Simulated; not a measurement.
# O8Mg2Na4Si2, RPBE: a self-consistent calculation at fixed positions

Program: an electronic-structure code (development build), plane waves with its own PAW datasets. The cell is strained, with displaced atoms. It was generated, and needn't be a real material.

## Input

Lengths are in Å, energies in eV and positions fractional. Keys for the starting density, mixing and convergence are left out.

```yaml
crystal:
  lattice:
    - [6.930147, 0.020706, 0.09435]
    - [0.016187, 5.301761, -0.040029]
    - [0.073462, -0.038385, 5.35686]
  atoms:
    - { symbol: O, position: [0.703142, 0.610549, 0.440507] }
    - { symbol: O, position: [0.234585, 0.392019, 0.934671] }
    - { symbol: O, position: [0.272395, 0.69677, 0.321326] }
    - { symbol: O, position: [0.775232, 0.292499, 0.812012] }
    - { symbol: Mg, position: [0.002652, 0.192462, 0.99654] }
    - { symbol: Mg, position: [0.490842, 0.817649, 0.501323] }
    - { symbol: O, position: [0.948509, 0.208642, 0.376594] }
    - { symbol: O, position: [0.441764, 0.786799, 0.864078] }
    - { symbol: O, position: [0.562953, 0.156429, 0.423094] }
    - { symbol: O, position: [0.07557, 0.847785, 0.940582] }
    - { symbol: Na, position: [0.483998, 0.208158, 0.996993] }
    - { symbol: Na, position: [0.996925, 0.817875, 0.489491] }
    - { symbol: Na, position: [0.746848, 0.66324, 0.991576] }
    - { symbol: Na, position: [0.270523, 0.336732, 0.494473] }
    - { symbol: Si, position: [0.252128, 0.70763, 0.002168] }
    - { symbol: Si, position: [0.758194, 0.319154, 0.507731] }
kpoints:
  mp_grid: { grid: [3, 4, 4], shift: [0.0, 0.0, 0.5] }
magnetization:
  spin_polarized: false
scf:
  occupations: { method: fermi_dirac }
  lower_state_search: "off"
hamiltonian:
  pseudopotentials: { kind: paw }
  xc: rpbe
basis:
  ecutwfc: 420
```

## Result

- Free energy: -15658.1023 eV per cell, -978.6314 eV per atom (its zero depends on the PAW datasets)
- Energy extrapolated to zero smearing: -15658.1023 eV per cell
- Valence electrons: 112
- k-points at the start of the run: 24
- Spin: not polarised

Electrons near each atom are the smooth valence density's integral over a sphere (radii in Å: O 0.95, Mg 1.40, Na 1.40, Si 1.40). The spheres may overlap, only waves up to 11 Å⁻¹ are summed, and the values aren't ionic charges.

| Atom | Electrons |
|---|---|
| O 1 | 5.89 |
| O 2 | 5.85 |
| O 3 | 5.85 |
| O 4 | 5.88 |
| Mg 5 | 9.85 |
| Mg 6 | 10.20 |
| O 7 | 5.89 |
| O 8 | 5.93 |
| O 9 | 5.85 |
| O 10 | 6.00 |
| Na 11 | 8.63 |
| Na 12 | 8.51 |
| Na 13 | 8.41 |
| Na 14 | 8.51 |
| Si 15 | 7.84 |
| Si 16 | 7.25 |

Long-wave Fourier components of the smooth valence density, as the integral over the cell of the density times exp(-iG·r), in electrons:

| h k l | d, Å | Re | Im |
|---|---|---|---|
| 1 0 0 | 6.928 | -2.28 | -2.22 |
| 0 0 1 | 5.355 | -0.48 | 0.15 |
| 0 1 0 | 5.301 | -0.99 | -0.64 |
| 1 0 1 | 4.294 | 4.42 | -3.12 |
| 1 1 0 | 4.223 | 3.16 | -5.22 |
| 1 -1 0 | 4.197 | 1.26 | 4.52 |
| 1 0 -1 | 4.182 | 8.26 | 0.16 |
| 0 1 -1 | 3.796 | -1.99 | -7.75 |
| 0 1 1 | 3.740 | -0.10 | -8.49 |
| 2 0 0 | 3.464 | 8.03 | 1.86 |
| 1 -1 1 | 3.350 | 3.61 | -4.55 |
| 1 1 1 | 3.324 | 4.05 | -3.90 |
| 1 1 -1 | 3.308 | -1.59 | -2.77 |
| 1 -1 -1 | 3.259 | 2.37 | -2.85 |

This state isn't known to be the ground state.
